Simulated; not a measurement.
# S4NbSn2, a composed functional: a self-consistent calculation at fixed positions

Program: an electronic-structure code (development build), plane waves with its own PAW datasets. The cell is a crystal's, with a point defect. It was generated, and needn't be a real material.

## Input

Lengths are in Å, energies in eV and positions fractional. Keys for the starting density, mixing and convergence are left out.

```yaml
crystal:
  lattice:
    - [3.14264, 0.005619, -0.099178]
    - [-1.566453, 2.946583, 0.101466]
    - [-0.518266, 0.31303, 18.172381]
  atoms:
    - { symbol: S, position: [0.982201, 0.991474, 0.155231] }
    - { symbol: S, position: [0.010235, 0.124777, 0.64984] }
    - { symbol: S, position: [0.927573, 0.005542, 0.348871] }
    - { symbol: S, position: [0.023909, 0.993132, 0.84326] }
    - { symbol: Nb, position: [0.377327, 0.746222, 0.241151] }
    - { symbol: Sn, position: [0.041946, 0.021816, 0.989862] }
    - { symbol: Sn, position: [0.931837, 0.956563, 0.491431] }
kpoints:
  mp_grid: { grid: [4, 4, 1], shift: [0, 0, 0] }
magnetization:
  spin_polarized: false
scf:
  occupations: { method: fermi_dirac }
hamiltonian:
  pseudopotentials: { kind: paw }
  xc:
    exchange: hjs_pbesol
    correlation: pbesol
    exx: { coeff: 0.229, omega: 0.24 }
total_charge: -1
basis:
  ecutwfc: 420
```

## Result

The hybrid ran on the mesh above. Its free energy and density were then corrected to a 6×6×1 mesh, by adding the change that a PBEsol run showed between the two meshes.

- Free energy: -20007.4358 eV per cell, -2858.2051 eV per atom (its zero depends on the PAW datasets)
- Valence electrons: 66
- k-points at the start of the run: 10
- Spin: not polarised

Electrons near each atom are the smooth valence density's integral over a sphere (radii in Å: S 1.32, Nb 1.40, Sn 1.40). The spheres may overlap, only waves up to 11 Å⁻¹ are summed, and the values aren't ionic charges.

| Atom | Electrons |
|---|---|
| S 1 | 5.64 |
| S 2 | 4.88 |
| S 3 | 5.41 |
| S 4 | 4.95 |
| Nb 5 | 11.52 |
| Sn 6 | 12.16 |
| Sn 7 | 12.17 |

Long-wave Fourier components of the smooth valence density, as its integral over the cell times exp(-iG·r), in electrons:

| h k l | d, Å | Re | Im |
|---|---|---|---|
| 0 0 1 | 18.139 | 0.36 | -12.5 |
| 0 0 2 | 9.069 | 6.21 | 1.65 |
| 0 0 3 | 6.046 | -2.08 | 11.0 |
| 0 0 4 | 4.535 | 17.2 | 6.78 |
| 0 0 5 | 3.628 | 3.31 | -7.16 |
| 0 0 6 | 3.023 | 18.1 | 3.47 |
| 0 1 0 | 2.948 | 24.7 | 6.11 |
| 0 1 1 | 2.926 | 8.59 | -2.14 |
| 0 1 -1 | 2.894 | -7.46 | -1.14 |
| 0 1 2 | 2.833 | 11.3 | -2.52 |
| 1 0 0 | 2.776 | 18.4 | -2.26 |
| 0 1 -2 | 2.775 | 12.7 | -7.01 |
| 1 -1 0 | 2.765 | 18.7 | 6.85 |
| 1 -1 -1 | 2.762 | -4.57 | -7.31 |

This state isn't known to be the ground state.
